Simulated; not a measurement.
# Tl2Ge2O8, a composed functional: a self-consistent calculation at fixed positions

Program: an electronic-structure code (development build), plane waves with its own PAW datasets. The cell is a known structure type with other elements put in, at an estimated volume. It was generated, and needn't be a real material.

## Input

Lengths are in Å, energies in eV and positions fractional. Keys for the starting density, mixing and convergence are left out.

```yaml
crystal:
  lattice:
    - [-3.536956, 3.536956, 3.167542]
    - [3.536956, -3.536956, 3.167542]
    - [3.536956, 3.536956, -3.167542]
  atoms:
    - { symbol: Tl, position: [0.875, 0.125, 0.75] }
    - { symbol: Tl, position: [0.125, 0.875, 0.25] }
    - { symbol: Ge, position: [0.625, 0.375, 0.25] }
    - { symbol: Ge, position: [0.375, 0.625, 0.75] }
    - { symbol: O, position: [0.6319, 0.199, 0.4329] }
    - { symbol: O, position: [0.199, 0.2661, 0.5671] }
    - { symbol: O, position: [0.2661, 0.199, 0.0671] }
    - { symbol: O, position: [0.199, 0.6319, 0.9329] }
    - { symbol: O, position: [0.3681, 0.801, 0.5671] }
    - { symbol: O, position: [0.801, 0.3681, 0.0671] }
    - { symbol: O, position: [0.7339, 0.801, 0.9329] }
    - { symbol: O, position: [0.801, 0.7339, 0.4329] }
kpoints:
  mp_grid: { grid: [4, 4, 4], shift: [0.5, 0.5, 0.5] }
magnetization:
  spin_polarized: false
scf:
  occupations: { method: gaussian, width: 0.1459 }
  lower_state_search: "off"
hamiltonian:
  pseudopotentials: { kind: paw }
  xc: { exchange: slater, correlation: pbe }
basis:
  ecutwfc: 420
```

## Result

- Free energy: -34830.5754 eV per cell, -2902.5480 eV per atom (its zero depends on the PAW datasets)
- Energy extrapolated to zero smearing: -34830.4818 eV per cell
- Valence electrons: 102
- k-points at the start of the run: 11
- Spin: not polarised

Electrons near each atom are the smooth valence density's integral over a sphere (radii in Å: Tl 1.40, Ge 1.40, O 0.95). The spheres may overlap, only waves up to 11 Å⁻¹ are summed, and the values aren't ionic charges.

| Atom | Electrons |
|---|---|
| Tl 1 | 11.19 |
| Tl 2 | 11.19 |
| Ge 3 | 15.64 |
| Ge 4 | 15.64 |
| O 5 | 5.62 |
| O 6 | 5.62 |
| O 7 | 5.62 |
| O 8 | 5.62 |
| O 9 | 5.62 |
| O 10 | 5.62 |
| O 11 | 5.62 |
| O 12 | 5.62 |

Long-wave Fourier components of the smooth valence density, as its integral over the cell times exp(-iG·r), in electrons:

| h k l | d, Å | Re | Im |
|---|---|---|---|
| 0 1 0 | 4.719 | -4.24 | 0.00 |
| 0 1 -1 | 4.719 | 4.24 | 0.00 |
| 1 0 0 | 4.719 | -4.24 | 0.00 |
| 1 0 -1 | 4.719 | -4.24 | 0.00 |
| 1 -1 1 | 3.537 | -42.7 | 0.00 |
| 1 -1 -1 | 3.537 | 42.7 | 0.00 |
| 0 1 1 | 2.830 | -14.1 | 0.00 |
| 0 1 -2 | 2.830 | 14.1 | 0.00 |
| 1 0 1 | 2.830 | 14.1 | 0.00 |
| 1 0 -2 | 2.830 | 14.1 | 0.00 |
| 1 -2 0 | 2.830 | 14.1 | 0.00 |
| 1 -2 1 | 2.830 | 14.1 | 0.00 |
| 2 -1 0 | 2.830 | 14.1 | 0.00 |
| 2 -1 -1 | 2.830 | -14.1 | 0.00 |

This state isn't known to be the ground state.
